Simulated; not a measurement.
# Co2C2O6, a composed functional: a self-consistent calculation at fixed positions

Program: an electronic-structure code (development build), plane waves with its own PAW datasets. The cell is strained, with displaced atoms. It was generated, and needn't be a real material.

## Input

Lengths are in Å, energies in eV and positions fractional. Keys for the starting density, mixing and convergence are left out.

```yaml
crystal:
  lattice:
    - [4.737453, 0.024573, 0.033731]
    - [-2.347446, 4.181759, -0.058036]
    - [0.021902, -2.84689, 5.167018]
  atoms:
    - { symbol: Co, position: [0.994961, 0.004131, 0.009832] }
    - { symbol: Co, position: [0.505183, 0.004154, 0.504813] }
    - { symbol: C, position: [0.22645, 0.498807, 0.745774] }
    - { symbol: C, position: [0.745675, 0.481893, 0.256355] }
    - { symbol: O, position: [0.953299, 0.202514, 0.739389] }
    - { symbol: O, position: [0.532447, 0.508265, 0.757592] }
    - { symbol: O, position: [0.252331, 0.782538, 0.749369] }
    - { symbol: O, position: [0.028143, 0.779075, 0.261972] }
    - { symbol: O, position: [0.482164, 0.491753, 0.263167] }
    - { symbol: O, position: [0.748556, 0.226629, 0.256571] }
kpoints:
  mp_grid: { grid: [5, 5, 4], shift: [0.5, 0.5, 0.5] }
magnetization:
  spin_polarized: false
scf:
  occupations: { method: gaussian, width: 0.0677 }
  lower_state_search: "off"
hamiltonian:
  pseudopotentials: { kind: paw }
  xc: { exchange: r2scan, correlation: pbe }
basis:
  ecutwfc: 500
```

## Result

- Free energy: -14170.4801 eV per cell, -1417.0480 eV per atom (its zero depends on the PAW datasets)
- Energy extrapolated to zero smearing: -14170.4655 eV per cell
- Valence electrons: 78
- k-points at the start of the run: 50
- Spin: not polarised

Electrons near each atom are the smooth valence density's integral over a sphere (radii in Å: Co 1.39, C 1.06, O 0.95). The spheres may overlap, only waves up to 11 Å⁻¹ are summed, and the values aren't ionic charges.

| Atom | Electrons |
|---|---|
| Co 1 | 16.16 |
| Co 2 | 16.25 |
| C 3 | 5.13 |
| C 4 | 5.86 |
| O 5 | 5.84 |
| O 6 | 5.78 |
| O 7 | 5.93 |
| O 8 | 5.83 |
| O 9 | 5.99 |
| O 10 | 6.06 |

Long-wave Fourier components of the smooth valence density, as the integral over the cell of the density times exp(-iG·r), in electrons:

| h k l | d, Å | Re | Im |
|---|---|---|---|
| 0 0 1 | 5.138 | -1.43 | -0.48 |
| 0 1 -1 | 4.067 | 1.06 | -0.20 |
| 1 0 0 | 4.004 | 0.02 | 1.98 |
| 1 -1 0 | 3.946 | -0.40 | 0.11 |
| 1 -1 1 | 3.658 | 15.3 | -0.67 |
| 0 1 0 | 3.653 | 16.6 | -0.88 |
| 1 0 -1 | 3.645 | 15.8 | 0.80 |
| 0 1 -2 | 2.866 | 33.7 | 2.93 |
| 1 0 1 | 2.826 | 32.5 | -1.03 |
| 1 -1 -1 | 2.780 | 33.6 | 1.81 |
| 0 0 2 | 2.569 | -4.02 | -0.69 |
| 1 -1 2 | 2.492 | 1.61 | 1.31 |
| 1 0 -2 | 2.470 | 0.25 | 1.55 |
| 0 1 1 | 2.461 | -0.67 | 0.46 |

This state isn't known to be the ground state. Spin polarisation was switched off, and a magnetic state may lie much lower.
